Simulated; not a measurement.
# Ni9CoDy2, r2SCAN: a self-consistent calculation at fixed positions

Program: an electronic-structure code (development build), plane waves with its own PAW datasets. The cell is a crystal's, with a point defect. It was generated, and needn't be a real material.

## Input

Lengths are in Å, energies in eV and positions fractional. Keys for the starting density, mixing and convergence are left out.

```yaml
crystal:
  lattice:
    - [4.92496, -0.003251, -0.047958]
    - [-2.504389, 4.256311, 4.034422]
    - [2.426202, -4.479307, 4.223376]
  atoms:
    - { symbol: Ni, position: [0.502405, 0.253044, 0.255941] }
    - { symbol: Ni, position: [0.512531, 0.756165, 0.745936] }
    - { symbol: Ni, position: [0.487889, 0.497112, 0.999466] }
    - { symbol: Ni, position: [0.487129, 0.999666, 0.498531] }
    - { symbol: Co, position: [0.986571, 0.499185, 0.003599] }
    - { symbol: Ni, position: [0.002041, 0.003344, 0.504203] }
    - { symbol: Dy, position: [0.008653, 0.999393, 0.993807] }
    - { symbol: Dy, position: [0.007373, 0.502752, 0.500525] }
    - { symbol: Ni, position: [0.323593, 0.833707, 0.167869] }
    - { symbol: Ni, position: [0.334927, 0.343575, 0.65792] }
    - { symbol: Ni, position: [0.660922, 0.665145, 0.334838] }
    - { symbol: Ni, position: [0.666598, 0.172857, 0.833412] }
kpoints:
  mp_grid: { grid: [4, 3, 3], shift: [0.5, 0.0, 0.0] }
magnetization:
  spin_polarized: false
scf:
  occupations: { method: fermi_dirac, width: 0.1139 }
  lower_state_search: standard
hamiltonian:
  pseudopotentials: { kind: paw }
  xc: r2scan
basis:
  ecutwfc: 500
```

## Result

- Free energy: -78967.1963 eV per cell, -6580.5997 eV per atom (its zero depends on the PAW datasets)
- Energy extrapolated to zero smearing: -78966.5643 eV per cell
- Valence electrons: 219
- k-points at the start of the run: 18
- Spin: not polarised

Electrons near each atom are the smooth valence density's integral over a sphere (radii in Å: Ni 1.38, Co 1.39, Dy 1.40). The spheres may overlap, only waves up to 11 Å⁻¹ are summed, and the values aren't ionic charges.

| Atom | Electrons |
|---|---|
| Ni 1 | 17.76 |
| Ni 2 | 17.73 |
| Ni 3 | 17.75 |
| Ni 4 | 17.76 |
| Co 5 | 16.74 |
| Ni 6 | 17.77 |
| Dy 7 | 17.78 |
| Dy 8 | 17.80 |
| Ni 9 | 17.70 |
| Ni 10 | 17.73 |
| Ni 11 | 17.71 |
| Ni 12 | 17.70 |

Long-wave Fourier components of the smooth valence density, as its integral over the cell times exp(-iG·r), in electrons:

| h k l | d, Å | Re | Im |
|---|---|---|---|
| 0 0 1 | 6.162 | -3.11 | 0.27 |
| 0 1 0 | 5.837 | -0.24 | -0.19 |
| 0 1 -1 | 4.361 | -29.1 | -1.14 |
| 1 -1 1 | 4.292 | -31.9 | -0.09 |
| 1 0 0 | 4.284 | -32.2 | -2.19 |
| 1 -1 0 | 4.264 | 1.76 | -2.15 |
| 1 0 1 | 4.193 | -1.05 | 2.47 |
| 0 1 1 | 4.124 | 0.73 | 0.98 |
| 1 0 -1 | 3.090 | 2.76 | 1.09 |
| 0 0 2 | 3.081 | 26.0 | -0.17 |
| 1 -1 2 | 3.068 | 4.02 | -1.26 |
| 1 -1 -1 | 3.038 | 26.3 | -2.96 |
| 1 -2 1 | 3.010 | 0.64 | 0.99 |
| 1 0 2 | 2.988 | 22.6 | -6.04 |

This state isn't known to be the ground state.
